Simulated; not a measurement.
# Sr2InTaO6, r2SCAN: a self-consistent calculation at fixed positions

Program: an electronic-structure code (development build), plane waves with its own PAW datasets. The cell matches entry 1544360 of the Crystallography Open Database, at 1.027 times its volume per atom.

## Input

Lengths are in Å, energies in eV and positions fractional. Keys for the starting density, mixing and convergence are left out.

```yaml
crystal:
  lattice:
    - [-2.92073367, 2.91406402, 4.11509631]
    - [2.90779797, -2.91406402, 4.11509631]
    - [2.92073367, 2.91406402, -4.11509631]
  atoms:
    - { symbol: Sr, position: [0.249, 0.751, 0.502] }
    - { symbol: Sr, position: [0.751, 0.249, 0.498] }
    - { symbol: In, position: [0.0, 0.0, 0.0] }
    - { symbol: Ta, position: [0.5, 0.5, 0.0] }
    - { symbol: O, position: [0.251, 0.288, 0.037] }
    - { symbol: O, position: [0.749, 0.712, 0.963] }
    - { symbol: O, position: [0.2023, 0.2323, 0.502] }
    - { symbol: O, position: [0.2697, 0.7677, 0.97] }
    - { symbol: O, position: [0.7977, 0.7677, 0.498] }
    - { symbol: O, position: [0.7303, 0.2323, 0.03] }
kpoints:
  mp_grid: { grid: [4, 4, 5], shift: [0.0, 0.5, 0.0] }
magnetization:
  spin_polarized: false
scf:
  occupations: { method: fermi_dirac }
  lower_state_search: "off"
hamiltonian:
  pseudopotentials: { kind: paw }
  xc: r2scan
basis:
  ecutwfc: 500
```

## Result

- Free energy: -26090.8119 eV per cell, -2609.0812 eV per atom (its zero depends on the PAW datasets)
- Energy extrapolated to zero smearing: -26090.8119 eV per cell
- Valence electrons: 82
- k-points at the start of the run: 40
- Spin: not polarised

Electrons near each atom are the smooth valence density's integral over a sphere (radii in Å: Sr 1.40, In 1.40, Ta 1.40, O 0.95). The spheres may overlap, only waves up to 11 Å⁻¹ are summed, and the values aren't ionic charges.

| Atom | Electrons |
|---|---|
| Sr 1 | 7.98 |
| Sr 2 | 7.98 |
| In 3 | 11.94 |
| Ta 4 | 11.33 |
| O 5 | 5.74 |
| O 6 | 5.74 |
| O 7 | 5.74 |
| O 8 | 5.74 |
| O 9 | 5.74 |
| O 10 | 5.74 |

Long-wave Fourier components of the smooth valence density, as the integral over the cell of the density times exp(-iG·r), in electrons:

| h k l | d, Å | Re | Im |
|---|---|---|---|
| 1 0 -1 | 4.760 | -3.92 | 0.00 |
| 0 1 -1 | 4.756 | 2.63 | 0.00 |
| 1 0 0 | 4.756 | 2.63 | 0.00 |
| 0 1 0 | 4.753 | 0.62 | 0.00 |
| 1 -1 0 | 4.121 | 15.4 | 0.00 |
| 0 0 1 | 4.121 | 15.4 | 0.00 |
| 1 1 -1 | 4.115 | 13.9 | 0.00 |
| 1 -1 -1 | 2.914 | 12.8 | 0.00 |
| 1 -1 1 | 2.914 | 13.7 | 0.00 |
| 1 1 -2 | 2.914 | 12.9 | 0.00 |
| 2 0 -1 | 2.914 | 12.9 | 0.00 |
| 0 2 -1 | 2.910 | 14.2 | 0.00 |
| 1 1 0 | 2.910 | 14.2 | 0.00 |
| 1 0 -2 | 2.486 | 3.81 | 0.00 |

This state isn't known to be the ground state.
